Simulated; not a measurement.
# Re8Sc4, PBEsol: a self-consistent calculation at fixed positions

Program: an electronic-structure code (development build), plane waves with its own PAW datasets. The cell is strained, with displaced atoms. It was generated, and needn't be a real material.

## Input

Lengths are in Å, energies in eV and positions fractional. Keys for the starting density, mixing and convergence are left out.

```yaml
crystal:
  lattice:
    - [5.186694, 0.008406, 0.019255]
    - [-2.586068, 4.475736, -0.010297]
    - [0.031387, -0.00126, 8.443677]
  atoms:
    - { symbol: Re, position: [0.024697, 0.003478, 0.985969] }
    - { symbol: Re, position: [0.991564, 0.020191, 0.517532] }
    - { symbol: Sc, position: [0.335646, 0.672312, 0.07271] }
    - { symbol: Sc, position: [0.688165, 0.36738, 0.563741] }
    - { symbol: Sc, position: [0.318582, 0.669691, 0.452607] }
    - { symbol: Sc, position: [0.656155, 0.351193, 0.932786] }
    - { symbol: Re, position: [0.848555, 0.663619, 0.251443] }
    - { symbol: Re, position: [0.154753, 0.858887, 0.744424] }
    - { symbol: Re, position: [0.352871, 0.186411, 0.238193] }
    - { symbol: Re, position: [0.153026, 0.319294, 0.744509] }
    - { symbol: Re, position: [0.822491, 0.163862, 0.254646] }
    - { symbol: Re, position: [0.690916, 0.883694, 0.758309] }
kpoints:
  mp_grid: { grid: [4, 4, 2], shift: [0.0, 0.0, 0.0] }
magnetization:
  spin_polarized: false
scf:
  occupations: { method: fermi_dirac }
  lower_state_search: "off"
hamiltonian:
  pseudopotentials: { kind: paw }
  xc: pbesol
basis:
  ecutwfc: 420
```

## Result

- Free energy: -94343.5518 eV per cell, -7861.9627 eV per atom (its zero depends on the PAW datasets)
- Energy extrapolated to zero smearing: -94343.4005 eV per cell
- Valence electrons: 164
- k-points at the start of the run: 20
- Spin: not polarised

Electrons near each atom are the smooth valence density's integral over a sphere (radii in Å: Re 1.40, Sc 1.40). The spheres may overlap, only waves up to 11 Å⁻¹ are summed, and the values aren't ionic charges.

| Atom | Electrons |
|---|---|
| Re 1 | 14.24 |
| Re 2 | 14.31 |
| Sc 3 | 9.71 |
| Sc 4 | 9.77 |
| Sc 5 | 9.71 |
| Sc 6 | 9.76 |
| Re 7 | 13.98 |
| Re 8 | 14.42 |
| Re 9 | 14.00 |
| Re 10 | 14.48 |
| Re 11 | 13.98 |
| Re 12 | 14.36 |

Long-wave Fourier components of the smooth valence density, as its integral over the cell times exp(-iG·r), in electrons:

| h k l | d, Å | Re | Im |
|---|---|---|---|
| 0 0 1 | 8.444 | -0.40 | 3.41 |
| 1 0 0 | 4.495 | 20.4 | 1.03 |
| 1 -1 0 | 4.482 | 17.1 | -2.19 |
| 0 1 0 | 4.480 | 19.2 | -4.27 |
| 0 0 2 | 4.222 | -21.2 | -3.28 |
| 1 0 1 | 3.978 | 3.58 | 3.63 |
| 1 -1 1 | 3.970 | -6.02 | 1.32 |
| 0 1 -1 | 3.958 | 6.75 | -6.66 |
| 1 0 -1 | 3.958 | -9.75 | -7.63 |
| 0 1 1 | 3.957 | -3.63 | 7.08 |
| 1 -1 -1 | 3.948 | 10.4 | -8.89 |
| 1 0 2 | 3.087 | -5.88 | -3.26 |
| 1 -1 2 | 3.083 | 0.16 | 0.61 |
| 0 1 -2 | 3.073 | -4.87 | 2.60 |

This state isn't known to be the ground state.
